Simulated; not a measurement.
# Ni4As4S4, PBE: a self-consistent calculation at fixed positions

Program: an electronic-structure code (development build), plane waves with its own PAW datasets. The cell is a slab in vacuum. It was generated, and needn't be a real material.

## Input

Lengths are in Å, energies in eV and positions fractional. Keys for the starting density, mixing and convergence are left out.

```yaml
crystal:
  lattice:
    - [5.685901, 0.0, 0.0]
    - [0.101252, 8.101966, 0.0]
    - [0.0, 0.0, 20.20154352]
  atoms:
    - { symbol: Ni, position: [0.003733, 0.811855, 0.47434278] }
    - { symbol: Ni, position: [0.007255, 0.307298, 0.47466121] }
    - { symbol: Ni, position: [0.503839, 0.575936, 0.57818029] }
    - { symbol: Ni, position: [0.487496, 0.082872, 0.57924007] }
    - { symbol: As, position: [0.612392, 0.313503, 0.52561501] }
    - { symbol: As, position: [0.380796, 0.930139, 0.47370949] }
    - { symbol: As, position: [0.872824, 0.955015, 0.57747616] }
    - { symbol: As, position: [0.120474, 0.560762, 0.5292516] }
    - { symbol: S, position: [0.382117, 0.322395, 0.43314667] }
    - { symbol: S, position: [0.617694, 0.703162, 0.47672352] }
    - { symbol: S, position: [0.093184, 0.189264, 0.57628114] }
    - { symbol: S, position: [0.894593, 0.067105, 0.42075993] }
kpoints:
  mp_grid: { grid: [3, 3, 1], shift: [0.5, 0.5, 0.0] }
magnetization:
  spin_polarized: false
scf:
  occupations: { method: cold, width: 0.1904 }
  lower_state_search: "off"
hamiltonian:
  pseudopotentials: { kind: paw }
  xc: pbe
efield:
  axis: 3
  dipole_correction: true
basis:
  ecutwfc: 420
```

## Result

- Free energy: -46388.8396 eV per cell, -3865.7366 eV per atom (its zero depends on the PAW datasets)
- Energy extrapolated to zero smearing: -46388.8489 eV per cell
- Valence electrons: 156
- k-points at the start of the run: 5
- Spin: not polarised

Electrons near each atom are the smooth valence density's integral over a sphere (radii in Å: Ni 1.38, As 1.40, S 1.32). The spheres may overlap, only waves up to 11 Å⁻¹ are summed, and the values aren't ionic charges.

| Atom | Electrons |
|---|---|
| Ni 1 | 17.66 |
| Ni 2 | 17.73 |
| Ni 3 | 17.33 |
| Ni 4 | 17.58 |
| As 5 | 14.10 |
| As 6 | 13.90 |
| As 7 | 13.92 |
| As 8 | 13.87 |
| S 9 | 5.21 |
| S 10 | 5.30 |
| S 11 | 5.32 |
| S 12 | 5.11 |

Long-wave Fourier components of the smooth valence density, as the integral over the cell of the density times exp(-iG·r), in electrons:

| h k l | d, Å | Re | Im |
|---|---|---|---|
| 0 0 1 | 20.201 | -145 | 17.4 |
| 0 0 2 | 10.101 | 116 | -29.1 |
| 0 1 0 | 8.102 | 10.8 | -5.63 |
| 0 1 1 | 7.520 | -7.97 | 5.18 |
| 0 1 -1 | 7.520 | -9.31 | 4.14 |
| 0 0 3 | 6.734 | -77.2 | 31.5 |
| 0 1 2 | 6.320 | 1.33 | -2.13 |
| 0 1 -2 | 6.320 | 4.53 | -2.23 |
| 1 0 0 | 5.686 | -0.06 | -1.79 |
| 1 0 1 | 5.473 | -5.33 | -10.3 |
| 1 0 -1 | 5.473 | 1.62 | 15.0 |
| 0 1 3 | 5.179 | 7.11 | -3.17 |
| 0 1 -3 | 5.179 | 1.28 | 1.62 |
| 0 0 4 | 5.050 | 38.0 | -23.9 |

This state isn't known to be the ground state. Spin polarisation was switched off, and a magnetic state may lie much lower.
